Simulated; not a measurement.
# Rb2V2F4O4, r2SCAN: a self-consistent calculation at fixed positions

Program: an electronic-structure code (development build), plane waves with its own PAW datasets. The cell is a known structure type with other elements put in, at an estimated volume. It was generated, and needn't be a real material.

## Input

Lengths are in Å, energies in eV and positions fractional. Keys for the starting density, mixing and convergence are left out.

```yaml
crystal:
  lattice:
    - [6.930366, 0.0, 0.0]
    - [0.0, 3.888109, 0.0]
    - [-2.711594, 0.0, 7.334339]
  atoms:
    - { symbol: Rb, position: [0.6349, 0.7429, 0.2086] }
    - { symbol: Rb, position: [0.3651, 0.2429, 0.7914] }
    - { symbol: V, position: [0.1387, 0.25, 0.2157] }
    - { symbol: V, position: [0.8613, 0.75, 0.7843] }
    - { symbol: F, position: [0.6214, 0.7366, 0.8816] }
    - { symbol: F, position: [0.3786, 0.2366, 0.1184] }
    - { symbol: F, position: [0.1391, 0.7272, 0.7577] }
    - { symbol: F, position: [0.8609, 0.2272, 0.2423] }
    - { symbol: O, position: [0.9052, 0.2321, 0.8573] }
    - { symbol: O, position: [0.0948, 0.7321, 0.1427] }
    - { symbol: O, position: [0.7135, 0.7521, 0.5572] }
    - { symbol: O, position: [0.2865, 0.2521, 0.4428] }
kpoints:
  mp_grid: { grid: [3, 5, 3], shift: [0.5, 0.0, 0.5] }
magnetization:
  spin_polarized: false
scf:
  occupations: { method: fermi_dirac, width: 0.0347 }
  lower_state_search: "off"
hamiltonian:
  pseudopotentials: { kind: paw }
  xc: r2scan
basis:
  ecutwfc: 500
```

## Result

- Free energy: -17911.2971 eV per cell, -1492.6081 eV per atom (its zero depends on the PAW datasets)
- Energy extrapolated to zero smearing: -17911.2971 eV per cell
- Valence electrons: 96
- k-points at the start of the run: 15
- Spin: not polarised

Electrons near each atom are the smooth valence density's integral over a sphere (radii in Å: Rb 1.40, V 1.40, F 0.96, O 0.95). The spheres may overlap, only waves up to 11 Å⁻¹ are summed, and the values aren't ionic charges.

| Atom | Electrons |
|---|---|
| Rb 1 | 7.59 |
| Rb 2 | 7.59 |
| V 3 | 12.76 |
| V 4 | 12.76 |
| F 5 | 6.72 |
| F 6 | 6.72 |
| F 7 | 6.71 |
| F 8 | 6.71 |
| O 9 | 5.57 |
| O 10 | 5.57 |
| O 11 | 5.55 |
| O 12 | 5.55 |

Long-wave Fourier components of the smooth valence density, as its integral over the cell times exp(-iG·r), in electrons:

| h k l | d, Å | Re | Im |
|---|---|---|---|
| 0 0 1 | 7.334 | 15.9 | 0.00 |
| 1 0 0 | 6.500 | 10.5 | 0.00 |
| 1 0 -1 | 6.007 | 13.1 | 0.00 |
| 1 0 1 | 4.196 | -8.52 | 0.00 |
| 1 0 -2 | 3.809 | -8.30 | 0.00 |
| 0 0 2 | 3.667 | -31.4 | 0.00 |
| 2 0 -1 | 3.447 | 21.9 | 0.00 |
| 0 1 1 | 3.435 | -22.9 | -0.96 |
| 0 1 -1 | 3.435 | 22.9 | 0.96 |
| 1 1 0 | 3.337 | -23.4 | 1.02 |
| 1 -1 0 | 3.337 | 23.4 | 1.02 |
| 1 1 -1 | 3.264 | 13.3 | -0.10 |
| 1 -1 -1 | 3.264 | -13.3 | -0.10 |
| 2 0 0 | 3.250 | -10.5 | 0.00 |

This state isn't known to be the ground state.
